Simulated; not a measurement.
# Ba2CaMoO6, PBE0: a self-consistent calculation at fixed positions

Program: an electronic-structure code (development build), plane waves with its own PAW datasets. The cell matches entry 1563078 of the Crystallography Open Database, at 0.977 times its volume per atom.

## Input

Lengths are in Å, energies in eV and positions fractional. Keys for the starting density, mixing and convergence are left out.

```yaml
crystal:
  lattice:
    - [0.0, 4.158229, 4.158229]
    - [4.158229, 0.0, 4.158229]
    - [4.158229, 4.158229, 0.0]
  atoms:
    - { symbol: Ba, position: [0.25, 0.25, 0.25] }
    - { symbol: Ba, position: [0.75, 0.75, 0.75] }
    - { symbol: Ca, position: [0.0, 0.0, 0.0] }
    - { symbol: Mo, position: [0.5, 0.5, 0.5] }
    - { symbol: O, position: [0.72814, 0.27186, 0.27186] }
    - { symbol: O, position: [0.27186, 0.72814, 0.27186] }
    - { symbol: O, position: [0.27186, 0.72814, 0.72814] }
    - { symbol: O, position: [0.72814, 0.27186, 0.72814] }
    - { symbol: O, position: [0.27186, 0.27186, 0.72814] }
    - { symbol: O, position: [0.72814, 0.72814, 0.27186] }
kpoints:
  mp_grid: { grid: [2, 2, 2], shift: [0, 0, 0] }
magnetization:
  spin_polarized: false
scf:
  occupations: { method: fermi_dirac }
hamiltonian:
  pseudopotentials: { kind: paw }
  xc: pbe0
basis:
  ecutwfc: 420
```

## Result

The hybrid ran on the mesh above. Its free energy and density were then corrected to a 4×4×4 mesh, by adding the change that a PBE run showed between the two meshes.

- Free energy: -22097.8206 eV per cell, -2209.7821 eV per atom (its zero depends on the PAW datasets)
- Valence electrons: 80
- k-points at the start of the run: 3
- Spin: not polarised

Electrons near each atom are the smooth valence density's integral over a sphere (radii in Å: Ba 1.40, Ca 1.40, Mo 1.40, O 0.95). The spheres may overlap, only waves up to 11 Å⁻¹ are summed, and the values aren't ionic charges.

| Atom | Electrons |
|---|---|
| Ba 1 | 7.34 |
| Ba 2 | 7.34 |
| Ca 3 | 8.83 |
| Mo 4 | 13.93 |
| O 5 | 5.77 |
| O 6 | 5.77 |
| O 7 | 5.77 |
| O 8 | 5.77 |
| O 9 | 5.77 |
| O 10 | 5.77 |

Long-wave Fourier components of the smooth valence density, as its integral over the cell times exp(-iG·r), in electrons:

| h k l | d, Å | Re | Im |
|---|---|---|---|
| 0 0 1 | 4.801 | -7.34 | 0.00 |
| 0 1 0 | 4.801 | -7.34 | 0.00 |
| 1 0 0 | 4.801 | -7.34 | 0.00 |
| 1 1 1 | 4.801 | -7.34 | 0.00 |
| 0 1 1 | 4.158 | 16.9 | 0.00 |
| 1 0 1 | 4.158 | 16.9 | 0.00 |
| 1 1 0 | 4.158 | 16.9 | 0.00 |
| 0 1 -1 | 2.940 | 11.1 | 0.00 |
| 1 0 -1 | 2.940 | 11.1 | 0.00 |
| 1 1 2 | 2.940 | 11.1 | 0.00 |
| 1 2 1 | 2.940 | 11.1 | 0.00 |
| 1 -1 0 | 2.940 | 11.1 | 0.00 |
| 2 1 1 | 2.940 | 11.1 | 0.00 |
| 0 1 2 | 2.507 | -0.19 | 0.00 |

This state isn't known to be the ground state.
